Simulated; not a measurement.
# B2N6V2, r2SCAN: a self-consistent calculation at fixed positions

Program: an electronic-structure code (development build), plane waves with its own PAW datasets. The cell is a known structure type with other elements put in, at an estimated volume. It was generated, and needn't be a real material.

## Input

Lengths are in Å, energies in eV and positions fractional. Keys for the starting density, mixing and convergence are left out.

```yaml
crystal:
  lattice:
    - [2.335715, 4.045573, 0.0]
    - [-2.335715, 4.045573, 0.0]
    - [0.0, -2.697049, 4.876072]
  atoms:
    - { symbol: B, position: [0.25, 0.25, 0.75] }
    - { symbol: B, position: [0.75, 0.75, 0.25] }
    - { symbol: "N", position: [0.95, 0.25, 0.75] }
    - { symbol: "N", position: [0.55, 0.95, 0.75] }
    - { symbol: "N", position: [0.25, 0.55, 0.75] }
    - { symbol: "N", position: [0.05, 0.75, 0.25] }
    - { symbol: "N", position: [0.45, 0.05, 0.25] }
    - { symbol: "N", position: [0.75, 0.45, 0.25] }
    - { symbol: V, position: [0.0, 0.0, 0.0] }
    - { symbol: V, position: [0.5, 0.5, 0.5] }
kpoints:
  mp_grid: { grid: [5, 5, 4], shift: [0.5, 0.5, 0.0] }
magnetization:
  spin_polarized: false
scf:
  occupations: { method: fermi_dirac }
  lower_state_search: "off"
hamiltonian:
  pseudopotentials: { kind: paw }
  xc: r2scan
basis:
  ecutwfc: 500
```

## Result

- Free energy: -8457.7982 eV per cell, -845.7798 eV per atom (its zero depends on the PAW datasets)
- Energy extrapolated to zero smearing: -8457.6927 eV per cell
- Valence electrons: 62
- k-points at the start of the run: 33
- Spin: not polarised

Electrons near each atom are the smooth valence density's integral over a sphere (radii in Å: B 1.15, N 1.02, V 1.40). The spheres may overlap, only waves up to 11 Å⁻¹ are summed, and the values aren't ionic charges.

| Atom | Electrons |
|---|---|
| B 1 | 4.88 |
| B 2 | 4.88 |
| N 3 | 5.05 |
| N 4 | 5.05 |
| N 5 | 5.05 |
| N 6 | 5.05 |
| N 7 | 5.05 |
| N 8 | 5.05 |
| V 9 | 12.63 |
| V 10 | 12.63 |

Long-wave Fourier components of the smooth valence density, as its integral over the cell times exp(-iG·r), in electrons:

| h k l | d, Å | Re | Im |
|---|---|---|---|
| 1 0 -1 | 3.540 | 12.1 | 0.00 |
| 0 1 -1 | 3.540 | 12.1 | 0.00 |
| 1 1 0 | 3.540 | 12.1 | 0.00 |
| 0 1 1 | 2.713 | 19.6 | 0.00 |
| 1 0 1 | 2.713 | 19.6 | 0.00 |
| 1 1 -2 | 2.713 | 19.6 | 0.00 |
| 0 0 2 | 2.438 | -4.95 | 0.00 |
| 1 -1 0 | 2.336 | 7.27 | 0.00 |
| 2 1 -1 | 2.336 | 7.27 | 0.00 |
| 1 2 -1 | 2.336 | 7.27 | 0.00 |
| 1 -1 1 | 2.107 | -11.4 | 0.00 |
| 1 -1 -1 | 2.107 | 11.4 | 0.00 |
| 2 1 -2 | 2.107 | -11.4 | 0.00 |
| 1 2 0 | 2.107 | -11.4 | 0.00 |

This state isn't known to be the ground state.
